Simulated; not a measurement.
# Ga2MnCo, PBE with spin-orbit coupling: a self-consistent calculation at fixed positions

Program: an electronic-structure code (development build), plane waves with its own PAW datasets. The cell is a known structure type with other elements put in, at an estimated volume, with no exact symmetry. It was generated, and needn't be a real material.

## Input

Lengths are in Å, energies in eV and positions fractional. Keys for the starting density, mixing and convergence are left out.

```yaml
crystal:
  lattice:
    - [-0.074084, 2.714162, 2.819117]
    - [2.910255, -0.183023, 2.928055]
    - [2.785527, 2.698373, -0.058295]
  atoms:
    - { symbol: Ga, position: [0.200569, 0.197356, 0.314837] }
    - { symbol: Ga, position: [0.713099, 0.681428, 0.805161] }
    - { symbol: Mn, position: [0.549472, 0.415537, 0.490875], spin: 3.63, spin_axis: [0.0, 0.0, 1.0] }
    - { symbol: Co, position: [0.996574, 0.032266, 0.953752], spin: 2.42, spin_axis: [0.72688, 0.0, -0.68677] }
kpoints:
  mp_grid: { grid: [6, 5, 6], shift: [0.5, 0.0, 0.0] }
magnetization:
  noncollinear: true
  spin_orbit: true
scf:
  occupations: { method: methfessel_paxton, width: 0.1854 }
hamiltonian:
  pseudopotentials: { kind: paw_fr }
  xc: pbe
basis:
  ecutwfc: 420
```

## Result

The moments were held by a constraint that the input above leaves out: spin_locking {"lock_directions": true}.

- Free energy: -16590.2021 eV per cell, -4147.5505 eV per atom (its zero depends on the PAW datasets)
- Energy extrapolated to zero smearing: -16590.2019 eV per cell
- Valence electrons: 58
- k-points at the start of the run: 180
- Spin: spinor wavefunctions
- Total spin moment of the cell: about (0.0, 0.0, 1.9) μB

Electrons near each atom are the smooth valence density's integral over a sphere (radii in Å: Ga 1.40, Mn 1.40, Co 1.39). The spheres may overlap, only waves up to 11 Å⁻¹ are summed, and the values aren't ionic charges. The spin moments are the program's own, under a smooth weight round each atom that overlaps its neighbours', so an atom can show some of a neighbour's spin and they needn't add up to the total.

| Atom | Electrons | Spin moment (x, y, z), μB |
|---|---|---|
| Ga 1 | 12.98 | 0.00, 0.00, 0.04 |
| Ga 2 | 12.72 | 0.00, 0.00, 0.02 |
| Mn 3 | 15.18 | 0.00, 0.00, 1.76 |
| Co 4 | 17.34 | 0.00, 0.00, -0.01 |

Long-wave Fourier components of the smooth valence density, as its integral over the cell times exp(-iG·r), in electrons:

| h k l | d, Å | Re | Im |
|---|---|---|---|
| 0 1 0 | 3.465 | 2.56 | -8.91 |
| 1 0 0 | 3.294 | 3.47 | 3.91 |
| 0 0 1 | 3.268 | 1.13 | 3.38 |
| 1 1 1 | 3.177 | 3.29 | -1.34 |
| 1 1 0 | 2.899 | 8.07 | -11.0 |
| 0 1 1 | 2.879 | 3.09 | 6.75 |
| 1 0 1 | 2.789 | 3.88 | 3.10 |
| 1 -1 0 | 2.076 | 28.9 | -5.15 |
| 0 1 -1 | 2.071 | 25.9 | 8.63 |
| 1 2 1 | 2.058 | 26.2 | 13.2 |
| 1 0 -1 | 2.028 | 27.5 | 3.11 |
| 2 1 1 | 1.954 | 28.1 | 8.01 |
| 1 1 2 | 1.938 | 28.7 | 4.61 |
| 1 2 0 | 1.789 | 3.50 | -7.12 |
